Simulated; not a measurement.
# Bi2Ni2, PBE: a self-consistent calculation at fixed positions

Program: an electronic-structure code (development build), plane waves with its own PAW datasets. The cell is a known structure type with other elements put in, at an estimated volume. It was generated, and needn't be a real material.

## Input

Lengths are in Å, energies in eV and positions fractional. Keys for the starting density, mixing and convergence are left out.

```yaml
crystal:
  lattice:
    - [4.568733, 0.0, 0.0]
    - [-2.284367, 3.956641, 0.0]
    - [0.0, 0.0, 5.713497]
  atoms:
    - { symbol: Bi, position: [0.3333, 0.6667, 0.25] }
    - { symbol: Bi, position: [0.6666, 0.3333, 0.75] }
    - { symbol: Ni, position: [0.0, 0.0, 0.0] }
    - { symbol: Ni, position: [0.0, 0.0, 0.5] }
kpoints:
  mp_grid: { grid: [5, 5, 3], shift: [0.0, 0.0, 0.0] }
magnetization:
  spin_polarized: false
scf:
  occupations: { method: fermi_dirac }
  lower_state_search: "off"
hamiltonian:
  pseudopotentials: { kind: paw }
  xc: pbe
basis:
  ecutwfc: 420
```

## Result

- Free energy: -36471.4583 eV per cell, -9117.8646 eV per atom (its zero depends on the PAW datasets)
- Energy extrapolated to zero smearing: -36471.3858 eV per cell
- Valence electrons: 66
- k-points at the start of the run: 18
- Spin: not polarised

Electrons near each atom are the smooth valence density's integral over a sphere (radii in Å: Bi 1.40, Ni 1.38). The spheres may overlap, only waves up to 11 Å⁻¹ are summed, and the values aren't ionic charges.

| Atom | Electrons |
|---|---|
| Bi 1 | 12.69 |
| Bi 2 | 12.69 |
| Ni 3 | 17.16 |
| Ni 4 | 17.16 |

Long-wave Fourier components of the smooth valence density, as its integral over the cell times exp(-iG·r), in electrons:

| h k l | d, Å | Re | Im |
|---|---|---|---|
| 0 1 0 | 3.957 | 20.3 | 0.00 |
| 1 0 0 | 3.957 | 20.3 | 0.00 |
| 1 -1 0 | 3.957 | 20.3 | 0.00 |
| 0 1 1 | 3.253 | 14.7 | 0.00 |
| 0 1 -1 | 3.253 | -14.7 | 0.00 |
| 1 0 1 | 3.253 | -14.7 | 0.00 |
| 1 0 -1 | 3.253 | 14.7 | 0.00 |
| 1 -1 1 | 3.253 | 14.7 | 0.00 |
| 1 -1 -1 | 3.253 | -14.7 | 0.00 |
| 0 0 2 | 2.857 | 11.6 | 0.00 |
| 0 1 2 | 2.316 | 29.0 | 0.00 |
| 0 1 -2 | 2.316 | 29.0 | 0.00 |
| 1 0 2 | 2.316 | 29.0 | 0.00 |
| 1 0 -2 | 2.316 | 29.0 | 0.00 |

This state isn't known to be the ground state.
